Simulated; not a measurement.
# CoO3Sr, r2SCAN: a self-consistent calculation at fixed positions

Program: an electronic-structure code (development build), plane waves with its own PAW datasets. The cell is a known structure type with other elements put in, at an estimated volume. It was generated, and needn't be a real material.

## Input

Lengths are in Å, energies in eV and positions fractional. Keys for the starting density, mixing and convergence are left out.

```yaml
crystal:
  lattice:
    - [3.75754773, 0.0, 0.0]
    - [0.0, 3.75754773, 0.0]
    - [0.0, 0.0, 3.75754773]
  atoms:
    - { symbol: Co, position: [0.0, 0.0, 0.0], spin: 5.0 }
    - { symbol: O, position: [0.5, 0.0, 0.0] }
    - { symbol: O, position: [0.0, 0.5, 0.0] }
    - { symbol: O, position: [0.0, 0.0, 0.5] }
    - { symbol: Sr, position: [0.5, 0.5, 0.5] }
kpoints:
  mp_grid: { grid: [5, 5, 5], shift: [0.0, 0.0, 0.0] }
magnetization:
  spin_polarized: true
scf:
  occupations: { method: fermi_dirac }
hamiltonian:
  pseudopotentials: { kind: paw }
  xc: r2scan
basis:
  ecutwfc: 500
```

## Result

- Free energy: -10394.3362 eV per cell, -2078.8672 eV per atom (its zero depends on the PAW datasets)
- Energy extrapolated to zero smearing: -10394.2833 eV per cell
- Valence electrons: 45
- k-points at the start of the run: 63 (the crystal's symmetry wasn't imposed)
- Spin: collinear
- Total spin moment of the cell: about 2.2 μB

Electrons near each atom are the smooth valence density's integral over a sphere (radii in Å: Co 1.39, O 0.95, Sr 1.40). The spheres may overlap, only waves up to 11 Å⁻¹ are summed, and the values aren't ionic charges. The spin moments are the program's own, from other spheres that don't overlap.

| Atom | Electrons | Spin moment, μB |
|---|---|---|
| Co 1 | 18.02 | 1.77 |
| O 2 | 5.72 | 0.08 |
| O 3 | 5.72 | 0.08 |
| O 4 | 5.72 | 0.08 |
| Sr 5 | 8.12 | 0.01 |

Long-wave Fourier components of the smooth valence density, as its integral over the cell times exp(-iG·r), in electrons:

| h k l | d, Å | Re | Im |
|---|---|---|---|
| 0 0 1 | 3.757 | 12.7 | 0.00 |
| 0 1 0 | 3.757 | 12.7 | 0.00 |
| 1 0 0 | 3.757 | 12.7 | 0.00 |
| 0 1 1 | 2.657 | 11.4 | 0.00 |
| 0 1 -1 | 2.657 | 11.4 | 0.00 |
| 1 0 1 | 2.657 | 11.4 | 0.00 |
| 1 0 -1 | 2.657 | 11.4 | 0.00 |
| 1 1 0 | 2.657 | 11.4 | 0.00 |
| 1 -1 0 | 2.657 | 11.4 | 0.00 |
| 1 1 1 | 2.169 | -2.77 | 0.00 |
| 1 1 -1 | 2.169 | -2.77 | 0.00 |
| 1 -1 1 | 2.169 | -2.77 | 0.00 |
| 1 -1 -1 | 2.169 | -2.77 | 0.00 |
| 0 0 2 | 1.879 | 19.2 | 0.00 |

This state isn't known to be the ground state.
